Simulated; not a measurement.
# PaO2, a composed functional: a self-consistent calculation at fixed positions

Program: an electronic-structure code (development build), plane waves with its own PAW datasets. The cell matches entry 9009026 of the Crystallography Open Database, at 0.998 times its volume per atom.

## Input

Lengths are in Å, energies in eV and positions fractional. Keys for the starting density, mixing and convergence are left out.

```yaml
crystal:
  lattice:
    - [0.0, 2.750783, 2.750783]
    - [2.750783, 0.0, 2.750783]
    - [2.750783, 2.750783, 0.0]
  atoms:
    - { symbol: Pa, position: [0.0, 0.0, 0.0] }
    - { symbol: O, position: [0.25, 0.25, 0.25] }
    - { symbol: O, position: [0.75, 0.75, 0.75] }
kpoints:
  mp_grid: { grid: [3, 3, 3], shift: [0, 0, 0] }
magnetization:
  spin_polarized: false
scf:
  occupations: { method: fermi_dirac, width: 0.03 }
hamiltonian:
  pseudopotentials: { kind: paw }
  xc: { preset: r2scan0, exx: 0.249 }
basis:
  ecutwfc: 500
```

## Result

The hybrid ran on the mesh above. Its free energy and density were then corrected to a 6×6×6 mesh, by adding the change that an r2SCAN run showed between the two meshes.

- Free energy: -14795.3801 eV per cell, -4931.7934 eV per atom (its zero depends on the PAW datasets)
- Valence electrons: 25
- k-points at the start of the run: 4
- Spin: not polarised

Electrons near each atom are the smooth valence density's integral over a sphere (radii in Å: Pa 1.40, O 0.95). The spheres may overlap, only waves up to 11 Å⁻¹ are summed, and the values aren't ionic charges.

| Atom | Electrons |
|---|---|
| Pa 1 | 9.60 |
| O 2 | 5.80 |
| O 3 | 5.80 |

Long-wave Fourier components of the smooth valence density, as its integral over the cell times exp(-iG·r), in electrons:

| h k l | d, Å | Re | Im |
|---|---|---|---|
| 0 0 1 | 3.176 | 5.11 | 0.00 |
| 0 1 0 | 3.176 | 5.11 | 0.00 |
| 1 0 0 | 3.176 | 5.11 | 0.00 |
| 1 1 1 | 3.176 | 5.11 | 0.00 |
| 0 1 1 | 2.751 | -4.62 | 0.00 |
| 1 0 1 | 2.751 | -4.62 | 0.00 |
| 1 1 0 | 2.751 | -4.62 | 0.00 |
| 0 1 -1 | 1.945 | 7.37 | 0.00 |
| 1 0 -1 | 1.945 | 7.37 | 0.00 |
| 1 1 2 | 1.945 | 7.37 | 0.00 |
| 1 2 1 | 1.945 | 7.37 | 0.00 |
| 1 -1 0 | 1.945 | 7.37 | 0.00 |
| 2 1 1 | 1.945 | 7.37 | 0.00 |
| 0 1 2 | 1.659 | 0.61 | 0.00 |

A later search on this cell and these settings reached a lower state, so the state above isn't the ground state.
